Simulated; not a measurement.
# Hg2Lu2Cs2Se6, r2SCAN: a self-consistent calculation at fixed positions

Program: an electronic-structure code (development build), plane waves with its own PAW datasets. The cell is a slab in vacuum. It was generated, and needn't be a real material.

## Input

Lengths are in Å, energies in eV and positions fractional. Keys for the starting density, mixing and convergence are left out.

```yaml
crystal:
  lattice:
    - [13.634825, 0.0, 0.0]
    - [-0.76902, 4.198212, 0.0]
    - [0.0, 0.0, 22.41387231]
  atoms:
    - { symbol: Hg, position: [0.054646, 0.232263, 0.62077057] }
    - { symbol: Hg, position: [0.33264, 0.379946, 0.42542491] }
    - { symbol: Lu, position: [0.190945, 0.814395, 0.52198895] }
    - { symbol: Lu, position: [0.527772, 0.966253, 0.37922943] }
    - { symbol: Cs, position: [0.863497, 0.14622, 0.45592657] }
    - { symbol: Cs, position: [0.520793, 0.473669, 0.58829] }
    - { symbol: Se, position: [0.240663, 0.338321, 0.60911162] }
    - { symbol: Se, position: [0.738403, 0.084192, 0.60925664] }
    - { symbol: Se, position: [0.141944, 0.281057, 0.43427638] }
    - { symbol: Se, position: [0.646236, 0.540034, 0.43903785] }
    - { symbol: Se, position: [0.979189, 0.706042, 0.56095611] }
    - { symbol: Se, position: [0.403903, 0.919652, 0.48552563] }
kpoints:
  mp_grid: { grid: [2, 4, 1], shift: [0.5, 0.5, 0.0] }
magnetization:
  spin_polarized: false
scf:
  occupations: { method: gaussian, width: 0.2194 }
  lower_state_search: "off"
hamiltonian:
  pseudopotentials: { kind: paw }
  xc: r2scan
efield:
  axis: 3
  dipole_correction: true
basis:
  ecutwfc: 500
```

## Result

- Free energy: -101391.9614 eV per cell, -8449.3301 eV per atom (its zero depends on the PAW datasets)
- Energy extrapolated to zero smearing: -101391.8375 eV per cell
- Valence electrons: 204
- k-points at the start of the run: 4
- Spin: not polarised

Electrons near each atom are the smooth valence density's integral over a sphere (radii in Å: Hg 1.40, Lu 1.40, Cs 1.40, Se 1.40). The spheres may overlap, only waves up to 11 Å⁻¹ are summed, and the values aren't ionic charges.

| Atom | Electrons |
|---|---|
| Hg 1 | 18.56 |
| Hg 2 | 18.62 |
| Lu 3 | 22.62 |
| Lu 4 | 22.56 |
| Cs 5 | 6.68 |
| Cs 6 | 6.68 |
| Se 7 | 15.05 |
| Se 8 | 14.65 |
| Se 9 | 15.03 |
| Se 10 | 14.92 |
| Se 11 | 14.97 |
| Se 12 | 15.08 |

Long-wave Fourier components of the smooth valence density, as its integral over the cell times exp(-iG·r), in electrons:

| h k l | d, Å | Re | Im |
|---|---|---|---|
| 0 0 1 | 22.414 | -175 | 5.69 |
| 1 0 0 | 13.412 | -6.42 | -41.1 |
| 1 0 1 | 11.509 | 6.08 | 73.4 |
| 1 0 -1 | 11.509 | 2.07 | 3.58 |
| 0 0 2 | 11.207 | 102 | -5.50 |
| 1 0 2 | 8.600 | -0.47 | -84.6 |
| 1 0 -2 | 8.600 | 3.41 | 21.3 |
| 0 0 3 | 7.471 | -19.1 | -2.41 |
| 2 0 0 | 6.706 | -2.21 | -28.9 |
| 1 0 3 | 6.527 | -7.25 | 70.6 |
| 1 0 -3 | 6.527 | -6.33 | -24.5 |
| 2 0 1 | 6.425 | 10.8 | 11.8 |
| 2 0 -1 | 6.425 | -0.12 | 32.8 |
| 2 0 2 | 5.754 | -20.0 | 6.56 |

This state isn't known to be the ground state.
